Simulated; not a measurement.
# Li4Cr2Cl8, a composed functional: a self-consistent calculation at fixed positions

Program: an electronic-structure code (development build), plane waves with its own PAW datasets. The cell is a slab in vacuum. It was generated, and needn't be a real material.

## Input

Lengths are in Å, energies in eV and positions fractional. Keys for the starting density, mixing and convergence are left out.

```yaml
crystal:
  lattice:
    - [7.05721, 0.0, 0.0]
    - [3.391141, 6.546121, 0.0]
    - [0.0, 0.0, 22.32293663]
  atoms:
    - { symbol: Li, position: [0.118018, 0.31549, 0.61922573] }
    - { symbol: Li, position: [0.254922, 0.21392, 0.44177792] }
    - { symbol: Li, position: [0.656576, 0.754447, 0.5208033] }
    - { symbol: Li, position: [0.675225, 0.282195, 0.51941489] }
    - { symbol: Cr, position: [0.54202, 0.546532, 0.38077428] }
    - { symbol: Cr, position: [0.174359, 0.715926, 0.5328904] }
    - { symbol: Cl, position: [0.853727, 0.850822, 0.46271344] }
    - { symbol: Cl, position: [0.514961, 0.131237, 0.59496194] }
    - { symbol: Cl, position: [0.498628, 0.608623, 0.59372723] }
    - { symbol: Cl, position: [0.851609, 0.380822, 0.45811039] }
    - { symbol: Cl, position: [0.386569, 0.859176, 0.46425993] }
    - { symbol: Cl, position: [0.354503, 0.406494, 0.45548726] }
    - { symbol: Cl, position: [0.032869, 0.603474, 0.58603193] }
    - { symbol: Cl, position: [0.033651, 0.098201, 0.60061177] }
kpoints:
  mp_grid: { grid: [3, 3, 1], shift: [0.5, 0.5, 0.0] }
magnetization:
  spin_polarized: false
scf:
  occupations: { method: fermi_dirac }
  lower_state_search: "off"
hamiltonian:
  pseudopotentials: { kind: paw }
  xc: { exchange: r2scan, correlation: pbesol }
efield:
  axis: 3
  dipole_correction: true
basis:
  ecutwfc: 500
```

## Result

- Free energy: -16298.6673 eV per cell, -1164.1905 eV per atom (its zero depends on the PAW datasets)
- Energy extrapolated to zero smearing: -16298.4925 eV per cell
- Valence electrons: 96
- k-points at the start of the run: 5
- Spin: not polarised

Electrons near each atom are the smooth valence density's integral over a sphere (radii in Å: Li 1.40, Cr 1.40, Cl 1.28). The spheres may overlap, only waves up to 11 Å⁻¹ are summed, and the values aren't ionic charges.

| Atom | Electrons |
|---|---|
| Li 1 | 3.39 |
| Li 2 | 3.31 |
| Li 3 | 3.05 |
| Li 4 | 2.76 |
| Cr 5 | 12.69 |
| Cr 6 | 13.28 |
| Cl 7 | 6.26 |
| Cl 8 | 6.22 |
| Cl 9 | 6.22 |
| Cl 10 | 6.27 |
| Cl 11 | 6.29 |
| Cl 12 | 6.34 |
| Cl 13 | 6.50 |
| Cl 14 | 6.25 |

Long-wave Fourier components of the smooth valence density, as its integral over the cell times exp(-iG·r), in electrons:

| h k l | d, Å | Re | Im |
|---|---|---|---|
| 0 0 1 | 22.323 | -84.4 | 3.87 |
| 0 0 2 | 11.162 | 54.8 | -6.41 |
| 0 0 3 | 7.441 | -20.4 | 6.54 |
| 0 1 0 | 6.546 | -17.6 | 12.7 |
| 0 1 1 | 6.282 | 15.6 | -4.55 |
| 0 1 -1 | 6.282 | 12.7 | -20.2 |
| 1 0 0 | 6.266 | -8.45 | -8.47 |
| 1 1 0 | 6.157 | 16.5 | 0.24 |
| 1 0 1 | 6.033 | 11.0 | 18.1 |
| 1 0 -1 | 6.033 | 0.19 | -1.76 |
| 1 1 1 | 5.936 | -19.2 | -6.73 |
| 1 1 -1 | 5.936 | -8.08 | 2.67 |
| 0 1 2 | 5.647 | -6.33 | 0.73 |
| 0 1 -2 | 5.647 | -5.04 | 22.6 |

This state isn't known to be the ground state.
